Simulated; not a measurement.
# S4Fe2K2, r2SCAN +U: a self-consistent calculation at fixed positions

Program: an electronic-structure code (development build), plane waves with its own PAW datasets. The cell matches entry 1527168 of the Crystallography Open Database, at 1.016 times its volume per atom.

## Input

Lengths are in Å, energies in eV and positions fractional. Keys for the starting density, mixing and convergence are left out.

```yaml
crystal:
  lattice:
    - [3.54376327, 5.67002123, 0.0]
    - [3.54376327, -5.67002123, 0.0]
    - [2.07748975, 0.0, -5.01550575]
  atoms:
    - { symbol: S, position: [0.306, 0.084, 0.9] }
    - { symbol: S, position: [0.916, 0.694, 0.6] }
    - { symbol: S, position: [0.694, 0.916, 0.1] }
    - { symbol: S, position: [0.084, 0.306, 0.4] }
    - { symbol: Fe, position: [0.992, 0.008, 0.75] }
    - { symbol: Fe, position: [0.008, 0.992, 0.25] }
    - { symbol: K, position: [0.355, 0.645, 0.75] }
    - { symbol: K, position: [0.645, 0.355, 0.25] }
kpoints:
  mp_grid: { grid: [3, 3, 4], shift: [0.5, 0.5, 0.5] }
magnetization:
  spin_polarized: true
scf:
  occupations: { method: fermi_dirac }
hamiltonian:
  pseudopotentials: { kind: paw }
  xc: r2scan
  hubbard:
    projectors: all-electron-ortho-atomic
    sites: [{ species: Fe, l: d, u: 3.95, j: 0.9 }]
basis:
  ecutwfc: 500
```

## Result

- Free energy: -15685.1470 eV per cell, -1960.6434 eV per atom (its zero depends on the PAW datasets)
- Energy extrapolated to zero smearing: -15685.1470 eV per cell
- Valence electrons: 74
- k-points at the start of the run: 18 (the crystal's symmetry wasn't imposed)
- Spin: collinear
- Total spin moment of the cell: about 0.0 μB

Electrons near each atom are the smooth valence density's integral over a sphere (radii in Å: S 1.32, Fe 1.40, K 1.40). The spheres may overlap, only waves up to 11 Å⁻¹ are summed, and the values aren't ionic charges. The spin moments are the program's own, from other spheres that don't overlap.

| Atom | Electrons | Spin moment, μB |
|---|---|---|
| S 1 | 5.43 | -0.01 |
| S 2 | 5.43 | -0.01 |
| S 3 | 5.43 | 0.01 |
| S 4 | 5.43 | 0.01 |
| Fe 5 | 15.73 | 3.52 |
| Fe 6 | 15.73 | -3.52 |
| K 7 | 7.81 | 0.00 |
| K 8 | 7.81 | 0.00 |

Long-wave Fourier components of the smooth valence density, as its integral over the cell times exp(-iG·r), in electrons:

| h k l | d, Å | Re | Im |
|---|---|---|---|
| 0 1 0 | 5.671 | 24.5 | 0.00 |
| 1 0 0 | 5.671 | 24.5 | 0.00 |
| 1 -1 0 | 5.670 | 28.0 | 0.00 |
| 0 1 1 | 4.586 | -2.89 | 0.00 |
| 1 0 1 | 4.586 | 2.89 | 0.00 |
| 1 -1 1 | 3.757 | -5.65 | 0.00 |
| 1 -1 -1 | 3.757 | 5.65 | 0.00 |
| 1 1 0 | 3.274 | 25.2 | 0.00 |
| 1 -2 0 | 3.274 | 31.0 | 0.00 |
| 2 -1 0 | 3.274 | 31.0 | 0.00 |
| 0 1 -1 | 3.259 | 14.9 | 0.00 |
| 1 0 -1 | 3.259 | -14.9 | 0.00 |
| 1 -2 -1 | 3.018 | 4.62 | 0.00 |
| 2 -1 1 | 3.018 | -4.62 | 0.00 |

This state isn't known to be the ground state.
